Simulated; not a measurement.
# H4I6O2K2, RPBE: a self-consistent calculation at fixed positions

Program: an electronic-structure code (development build), plane waves with its own PAW datasets. The cell is a known structure type with other elements put in, at an estimated volume, with no exact symmetry. It was generated, and needn't be a real material.

## Input

Lengths are in Å, energies in eV and positions fractional. Keys for the starting density, mixing and convergence are left out.

```yaml
crystal:
  lattice:
    - [4.60596255, 0.008268, -0.034378]
    - [0.01794406, 10.13504193, -0.0968577]
    - [0.25054403, -0.08278703, 8.45605398]
  atoms:
    - { symbol: H, position: [0.39826, 0.797383, 0.380818] }
    - { symbol: H, position: [0.872001, 0.199388, 0.873792] }
    - { symbol: H, position: [0.348502, 0.651567, 0.335118] }
    - { symbol: H, position: [0.876382, 0.353285, 0.839094] }
    - { symbol: I, position: [0.391208, 0.036026, 0.000778] }
    - { symbol: I, position: [0.897987, 0.975601, 0.499851] }
    - { symbol: O, position: [0.395164, 0.724927, 0.298752] }
    - { symbol: O, position: [0.912048, 0.268113, 0.795295] }
    - { symbol: I, position: [0.918489, 0.443401, 0.407541] }
    - { symbol: I, position: [0.419913, 0.552537, 0.907903] }
    - { symbol: K, position: [0.907641, 0.759933, 0.118034] }
    - { symbol: K, position: [0.381829, 0.232538, 0.619782] }
    - { symbol: I, position: [0.164838, 0.249173, 0.200841] }
    - { symbol: I, position: [0.671242, 0.756162, 0.704844] }
kpoints:
  mp_grid: { grid: [4, 2, 2], shift: [0.5, 0.0, 0.0] }
magnetization:
  spin_polarized: false
scf:
  occupations: { method: fermi_dirac, width: 0.0886 }
  lower_state_search: "off"
hamiltonian:
  pseudopotentials: { kind: paw }
  xc: rpbe
basis:
  ecutwfc: 420
```

## Result

- Free energy: -49425.0483 eV per cell, -3530.3606 eV per atom (its zero depends on the PAW datasets)
- Energy extrapolated to zero smearing: -49425.0482 eV per cell
- Valence electrons: 136
- k-points at the start of the run: 8
- Spin: not polarised

Electrons near each atom are the smooth valence density's integral over a sphere (radii in Å: H 0.66, I 1.40, O 0.95, K 1.40). The spheres may overlap, only waves up to 11 Å⁻¹ are summed, and the values aren't ionic charges.

| Atom | Electrons |
|---|---|
| H 1 | 0.96 |
| H 2 | 1.00 |
| H 3 | 1.46 |
| H 4 | 1.11 |
| I 5 | 15.10 |
| I 6 | 15.07 |
| O 7 | 6.11 |
| O 8 | 6.01 |
| I 9 | 15.11 |
| I 10 | 15.08 |
| K 11 | 7.82 |
| K 12 | 7.83 |
| I 13 | 15.04 |
| I 14 | 14.99 |

Long-wave Fourier components of the smooth valence density, as its integral over the cell times exp(-iG·r), in electrons:

| h k l | d, Å | Re | Im |
|---|---|---|---|
| 0 1 0 | 10.134 | 1.33 | -1.55 |
| 0 0 1 | 8.457 | 0.32 | 0.11 |
| 0 1 -1 | 6.556 | 10.1 | -0.75 |
| 0 1 1 | 6.432 | -11.3 | 0.94 |
| 0 2 0 | 5.067 | -6.37 | -1.56 |
| 1 0 0 | 4.605 | 1.75 | -1.41 |
| 0 2 -1 | 4.384 | -6.83 | -21.2 |
| 0 2 1 | 4.310 | 5.42 | -21.0 |
| 0 0 2 | 4.228 | 6.28 | 4.69 |
| 1 1 0 | 4.199 | -20.7 | -16.3 |
| 1 -1 0 | 4.186 | 21.3 | 16.3 |
| 1 0 1 | 4.082 | -39.6 | -44.3 |
| 1 0 -1 | 4.007 | -7.74 | -2.71 |
| 0 1 -2 | 3.929 | 16.4 | 22.7 |

This state isn't known to be the ground state.
